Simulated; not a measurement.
# Rb4S4Mn2, r2SCAN: a self-consistent calculation at fixed positions

Program: an electronic-structure code (development build), plane waves with its own PAW datasets. The cell is disordered. It was generated, and needn't be a real material.

## Input

Lengths are in Å, energies in eV and positions fractional. Keys for the starting density, mixing and convergence are left out.

```yaml
crystal:
  lattice:
    - [5.95444, 0.194164, 0.787638]
    - [-0.737808, 7.978469, 1.04006]
    - [-0.168222, -0.394304, 6.864431]
  atoms:
    - { symbol: Rb, position: [0.210445, 0.178457, 0.404541] }
    - { symbol: Rb, position: [0.320818, 0.394623, 0.875667] }
    - { symbol: Rb, position: [0.291575, 0.871375, 0.993534] }
    - { symbol: Rb, position: [0.046807, 0.707235, 0.524435] }
    - { symbol: S, position: [0.770049, 0.716258, 0.009169] }
    - { symbol: S, position: [0.663401, 0.009022, 0.26253] }
    - { symbol: S, position: [0.713106, 0.283127, 0.530379] }
    - { symbol: S, position: [0.474493, 0.560247, 0.249515] }
    - { symbol: Mn, position: [0.799645, 0.022095, 0.771931] }
    - { symbol: Mn, position: [0.783725, 0.339979, 0.137831] }
kpoints:
  mp_grid: { grid: [3, 3, 3], shift: [0.5, 0.5, 0.0] }
magnetization:
  spin_polarized: false
scf:
  occupations: { method: fermi_dirac, width: 0.0772 }
  lower_state_search: "off"
hamiltonian:
  pseudopotentials: { kind: paw }
  xc: r2scan
basis:
  ecutwfc: 500
```

## Result

- Free energy: -24538.3888 eV per cell, -2453.8389 eV per atom (its zero depends on the PAW datasets)
- Energy extrapolated to zero smearing: -24538.2841 eV per cell
- Valence electrons: 90
- k-points at the start of the run: 14
- Spin: not polarised

Electrons near each atom are the smooth valence density's integral over a sphere (radii in Å: Rb 1.40, S 1.32, Mn 1.40). The spheres may overlap, only waves up to 11 Å⁻¹ are summed, and the values aren't ionic charges.

| Atom | Electrons |
|---|---|
| Rb 1 | 7.49 |
| Rb 2 | 7.47 |
| Rb 3 | 7.49 |
| Rb 4 | 7.45 |
| S 5 | 5.09 |
| S 6 | 5.07 |
| S 7 | 5.13 |
| S 8 | 5.16 |
| Mn 9 | 13.81 |
| Mn 10 | 13.82 |

Long-wave Fourier components of the smooth valence density, as its integral over the cell times exp(-iG·r), in electrons:

| h k l | d, Å | Re | Im |
|---|---|---|---|
| 0 1 0 | 8.047 | 5.08 | -10.9 |
| 0 0 1 | 6.819 | 9.68 | -4.25 |
| 1 0 0 | 5.969 | 2.47 | 17.4 |
| 0 1 1 | 5.418 | -8.61 | 14.9 |
| 0 1 -1 | 5.011 | 2.70 | -9.97 |
| 1 -1 0 | 4.913 | -5.30 | 3.96 |
| 1 0 1 | 4.753 | -5.80 | 12.7 |
| 1 1 0 | 4.684 | 14.1 | 8.22 |
| 1 0 -1 | 4.268 | -6.83 | 0.02 |
| 1 1 1 | 4.120 | -16.8 | -8.63 |
| 1 -1 1 | 4.066 | -13.5 | 12.3 |
| 0 2 0 | 4.024 | -1.10 | 8.20 |
| 1 -1 -1 | 3.911 | 7.91 | -4.83 |
| 1 1 -1 | 3.644 | 24.1 | -6.73 |

This state isn't known to be the ground state.
